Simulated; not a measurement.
# LaRbO2, r2SCAN: a self-consistent calculation at fixed positions

Program: an electronic-structure code (development build), plane waves with its own PAW datasets. The cell is strained, with displaced atoms. It was generated, and needn't be a real material.

## Input

Lengths are in Å, energies in eV and positions fractional. Keys for the starting density, mixing and convergence are left out.

```yaml
crystal:
  lattice:
    - [3.829935, 0.02398, -0.013093]
    - [-1.894201, 3.201017, 0.009698]
    - [-0.036769, -2.13563, 6.493328]
  atoms:
    - { symbol: La, position: [0.514841, 0.059319, 0.523602] }
    - { symbol: Rb, position: [0.077401, 0.022164, 0.997049] }
    - { symbol: O, position: [0.228924, 0.429402, 0.681601] }
    - { symbol: O, position: [0.752951, 0.622638, 0.325639] }
kpoints:
  mp_grid: { grid: [6, 6, 3], shift: [0.0, 0.5, 0.0] }
magnetization:
  spin_polarized: false
scf:
  occupations: { method: fermi_dirac }
  lower_state_search: "off"
hamiltonian:
  pseudopotentials: { kind: paw }
  xc: r2scan
basis:
  ecutwfc: 500
```

## Result

- Free energy: -10685.5591 eV per cell, -2671.3898 eV per atom (its zero depends on the PAW datasets)
- Energy extrapolated to zero smearing: -10685.5591 eV per cell
- Valence electrons: 32
- k-points at the start of the run: 54
- Spin: not polarised

Electrons near each atom are the smooth valence density's integral over a sphere (radii in Å: La 1.40, Rb 1.40, O 0.95). The spheres may overlap, only waves up to 11 Å⁻¹ are summed, and the values aren't ionic charges.

| Atom | Electrons |
|---|---|
| La 1 | 8.30 |
| Rb 2 | 7.50 |
| O 3 | 5.71 |
| O 4 | 5.63 |

Long-wave Fourier components of the smooth valence density, as the integral over the cell of the density times exp(-iG·r), in electrons:

| h k l | d, Å | Re | Im |
|---|---|---|---|
| 0 0 1 | 6.495 | -6.25 | 1.45 |
| 1 0 0 | 3.259 | 0.24 | -1.69 |
| 0 0 2 | 3.248 | 2.94 | -0.92 |
| 1 -1 0 | 3.230 | 4.78 | -1.72 |
| 0 1 -1 | 3.169 | -1.35 | 0.50 |
| 1 0 -1 | 3.137 | -0.63 | -2.61 |
| 1 -1 1 | 3.095 | -0.88 | -2.70 |
| 0 1 0 | 3.053 | 0.52 | -0.86 |
| 1 0 1 | 2.731 | 14.1 | -2.23 |
| 1 -1 -1 | 2.725 | 11.2 | 1.25 |
| 0 1 -2 | 2.679 | 14.9 | -1.81 |
| 1 0 -2 | 2.528 | 5.76 | -1.60 |
| 1 -1 2 | 2.497 | 2.98 | -0.40 |
| 0 1 1 | 2.482 | 7.36 | -0.23 |

This state isn't known to be the ground state.
